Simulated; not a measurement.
# RhOSe, PBE: a self-consistent calculation at fixed positions

Program: an electronic-structure code (development build), plane waves with its own PAW datasets. The system is an isolated atom, molecule or cluster in a periodic box.

## Input

Lengths are in Å, energies in eV and positions fractional. Keys for the starting density, mixing and convergence are left out.

```yaml
crystal:
  lattice:
    - [11.685917, 0.0, 0.0]
    - [0.0, 11.281557, 0.0]
    - [0.0, 0.0, 13.265342]
  atoms:
    - { symbol: Rh, position: [0.450676187, 0.466533449, 0.603234965], spin: 1 }
    - { symbol: O, position: [0.450390324, 0.480909007, 0.460678427] }
    - { symbol: Se, position: [0.549609676, 0.533466551, 0.396765035] }
kpoints:
  mp_grid: { grid: [1, 1, 1], shift: [0.0, 0.0, 0.0] }
magnetization:
  spin_polarized: true
scf:
  occupations: { method: cold, width: 0.0105 }
hamiltonian:
  pseudopotentials: { kind: paw }
  xc: pbe
total_charge: 1
basis:
  ecutwfc: 420
```

## Result

- Free energy: -12426.7193 eV per cell, -4142.2398 eV per atom (its zero depends on the PAW datasets)
- Energy extrapolated to zero smearing: -12426.7193 eV per cell
- Valence electrons: 38
- k-points at the start of the run: 1
- Spin: collinear
- Total spin moment of the cell: about 0.0 μB

Electrons near each atom are the smooth valence density's integral over a sphere (radii in Å: Rh 1.40, O 0.95, Se 1.40). The spheres may overlap, only waves up to 11 Å⁻¹ are summed, and the values aren't ionic charges. The spin moments are the program's own, from other spheres that don't overlap.

| Atom | Electrons | Spin moment, μB |
|---|---|---|
| Rh 1 | 15.88 | 0.63 |
| O 2 | 5.87 | -0.14 |
| Se 3 | 15.77 | -0.10 |

Long-wave Fourier components of the smooth valence density, as its integral over the cell times exp(-iG·r), in electrons:

| h k l | d, Å | Re | Im |
|---|---|---|---|
| 0 0 1 | 13.265 | -30.7 | -0.98 |
| 1 0 0 | 11.686 | -35.1 | -2.06 |
| 0 1 0 | 11.282 | -36.1 | -0.88 |
| 1 0 1 | 8.769 | 33.6 | 2.85 |
| 1 0 -1 | 8.769 | 23.4 | 0.96 |
| 0 1 1 | 8.594 | 32.9 | 1.79 |
| 0 1 -1 | 8.594 | 25.7 | -0.18 |
| 1 1 0 | 8.117 | 31.3 | 2.78 |
| 1 -1 0 | 8.117 | 35.6 | 1.17 |
| 1 1 1 | 6.923 | -33.6 | -3.51 |
| 1 1 -1 | 6.923 | -17.2 | -1.65 |
| 1 -1 1 | 6.923 | -30.3 | -2.05 |
| 1 -1 -1 | 6.923 | -27.3 | -0.13 |
| 0 0 2 | 6.633 | 13.1 | 1.97 |

This state isn't known to be the ground state.
